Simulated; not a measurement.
# Pd2Mn6N, revPBE: a self-consistent calculation at fixed positions

Program: an electronic-structure code (development build), plane waves with its own PAW datasets. The cell is a crystal's, with a point defect. It was generated, and needn't be a real material.

## Input

Lengths are in Å, energies in eV and positions fractional. Keys for the starting density, mixing and convergence are left out.

```yaml
crystal:
  lattice:
    - [4.046719, -0.003173, -4.076006]
    - [0.002607, 4.066292, 0.00578]
    - [4.001348, 0.008387, 4.030635]
  atoms:
    - { symbol: Pd, position: [0.00706, 0.926495, 0.051481] }
    - { symbol: Pd, position: [0.486921, 0.037487, 0.495915] }
    - { symbol: Mn, position: [0.29072, 0.530257, 0.741044] }
    - { symbol: Mn, position: [0.789473, 0.551626, 0.24697] }
    - { symbol: Mn, position: [0.00043, 0.964194, 0.498879] }
    - { symbol: Mn, position: [0.494122, 0.95619, 0.980293] }
    - { symbol: Mn, position: [0.269176, 0.499325, 0.222964] }
    - { symbol: Mn, position: [0.762359, 0.468001, 0.724586] }
    - { symbol: "N", position: [0.499084, 0.479216, 0.998388] }
kpoints:
  mp_grid: { grid: [3, 5, 3], shift: [0.0, 0.5, 0.0] }
magnetization:
  spin_polarized: false
scf:
  occupations: { method: fermi_dirac }
  lower_state_search: "off"
hamiltonian:
  pseudopotentials: { kind: paw }
  xc: revpbe
basis:
  ecutwfc: 420
```

## Result

- Free energy: -37749.1605 eV per cell, -4194.3512 eV per atom (its zero depends on the PAW datasets)
- Energy extrapolated to zero smearing: -37748.8349 eV per cell
- Valence electrons: 131
- k-points at the start of the run: 23
- Spin: not polarised

Electrons near each atom are the smooth valence density's integral over a sphere (radii in Å: Pd 1.40, Mn 1.40, N 1.02). The spheres may overlap, only waves up to 11 Å⁻¹ are summed, and the values aren't ionic charges.

| Atom | Electrons |
|---|---|
| Pd 1 | 17.36 |
| Pd 2 | 17.20 |
| Mn 3 | 14.61 |
| Mn 4 | 14.49 |
| Mn 5 | 14.22 |
| Mn 6 | 14.65 |
| Mn 7 | 14.72 |
| Mn 8 | 14.21 |
| N 9 | 5.03 |

Long-wave Fourier components of the smooth valence density, as its integral over the cell times exp(-iG·r), in electrons:

| h k l | d, Å | Re | Im |
|---|---|---|---|
| 1 0 0 | 5.744 | -5.04 | -2.49 |
| 0 0 1 | 5.679 | 3.09 | -3.82 |
| 0 1 0 | 4.066 | -1.51 | 12.2 |
| 1 0 -1 | 4.053 | -0.37 | 6.40 |
| 1 0 1 | 4.024 | -1.40 | -12.4 |
| 1 -1 0 | 3.320 | 2.46 | -9.95 |
| 1 1 0 | 3.317 | 4.22 | 7.23 |
| 0 1 1 | 3.311 | -0.09 | 5.73 |
| 0 1 -1 | 3.302 | -9.89 | 11.4 |
| 1 -1 -1 | 2.875 | 6.98 | 13.4 |
| 2 0 0 | 2.872 | 8.16 | 15.4 |
| 1 1 -1 | 2.866 | 0.12 | -5.34 |
| 1 1 1 | 2.862 | 8.32 | 6.04 |
| 1 -1 1 | 2.858 | 1.34 | -3.01 |

This state isn't known to be the ground state.
